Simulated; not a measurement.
# TbO3Ni, a composed functional: a self-consistent calculation at fixed positions

Program: an electronic-structure code (development build), plane waves with its own PAW datasets. The cell is a known structure type with other elements put in, at an estimated volume. It was generated, and needn't be a real material.

## Input

Lengths are in Å, energies in eV and positions fractional. Keys for the starting density, mixing and convergence are left out.

```yaml
crystal:
  lattice:
    - [3.74383, 0.0, 0.0]
    - [0.0, 3.74383, 0.0]
    - [0.0, 0.0, 3.74383]
  atoms:
    - { symbol: Tb, position: [0.0, 0.0, 0.0], spin: -6.0 }
    - { symbol: O, position: [0.5, 0.5, 0.0], spin: 0.0 }
    - { symbol: O, position: [0.0, 0.5, 0.5], spin: 0.0 }
    - { symbol: O, position: [0.5, 0.0, 0.5], spin: 0.0 }
    - { symbol: Ni, position: [0.5, 0.5, 0.5], spin: 2.0 }
kpoints:
  mp_grid: { grid: [5, 5, 5], shift: [0, 0, 0] }
magnetization:
  spin_polarized: true
scf:
  occupations: { method: fermi_dirac, width: 0.0579 }
hamiltonian:
  pseudopotentials: { kind: paw }
  xc: { exchange: pbe, correlation: pbe, exx: { coeff: 0.327 } }
basis:
  ecutwfc: 420
```

## Result

- Free energy: -17486.6035 eV per cell, -3497.3207 eV per atom (its zero depends on the PAW datasets)
- Energy extrapolated to zero smearing: -17486.6025 eV per cell
- Valence electrons: 55
- k-points at the start of the run: 10
- Spin: collinear
- Total spin moment of the cell: about -5.0 μB

Electrons near each atom are the smooth valence density's integral over a sphere (radii in Å: Tb 1.40, O 0.95, Ni 1.38). The spheres may overlap, only waves up to 11 Å⁻¹ are summed, and the values aren't ionic charges. The spin moments are the program's own, from other spheres that don't overlap.

| Atom | Electrons | Spin moment, μB |
|---|---|---|
| Tb 1 | 16.45 | -5.98 |
| O 2 | 5.78 | -0.07 |
| O 3 | 5.78 | -0.07 |
| O 4 | 5.78 | -0.07 |
| Ni 5 | 19.14 | 1.18 |

Long-wave Fourier components of the smooth valence density, as the integral over the cell of the density times exp(-iG·r), in electrons:

| h k l | d, Å | Re | Im |
|---|---|---|---|
| 0 0 1 | 3.744 | -6.48 | 0.00 |
| 0 1 0 | 3.744 | -6.48 | 0.00 |
| 1 0 0 | 3.744 | -6.48 | 0.00 |
| 0 1 1 | 2.647 | 18.7 | 0.00 |
| 0 1 -1 | 2.647 | 18.7 | 0.00 |
| 1 0 1 | 2.647 | 18.7 | 0.00 |
| 1 0 -1 | 2.647 | 18.7 | 0.00 |
| 1 1 0 | 2.647 | 18.7 | 0.00 |
| 1 -1 0 | 2.647 | 18.7 | 0.00 |
| 1 1 1 | 2.162 | 7.44 | 0.00 |
| 1 1 -1 | 2.162 | 7.42 | 0.00 |
| 1 -1 1 | 2.162 | 7.42 | 0.00 |
| 1 -1 -1 | 2.162 | 7.42 | 0.00 |
| 0 0 2 | 1.872 | 25.0 | 0.00 |

This state isn't known to be the ground state. A hybrid can settle in a wrong state on a partly filled d or f shell, so these values are doubtful.
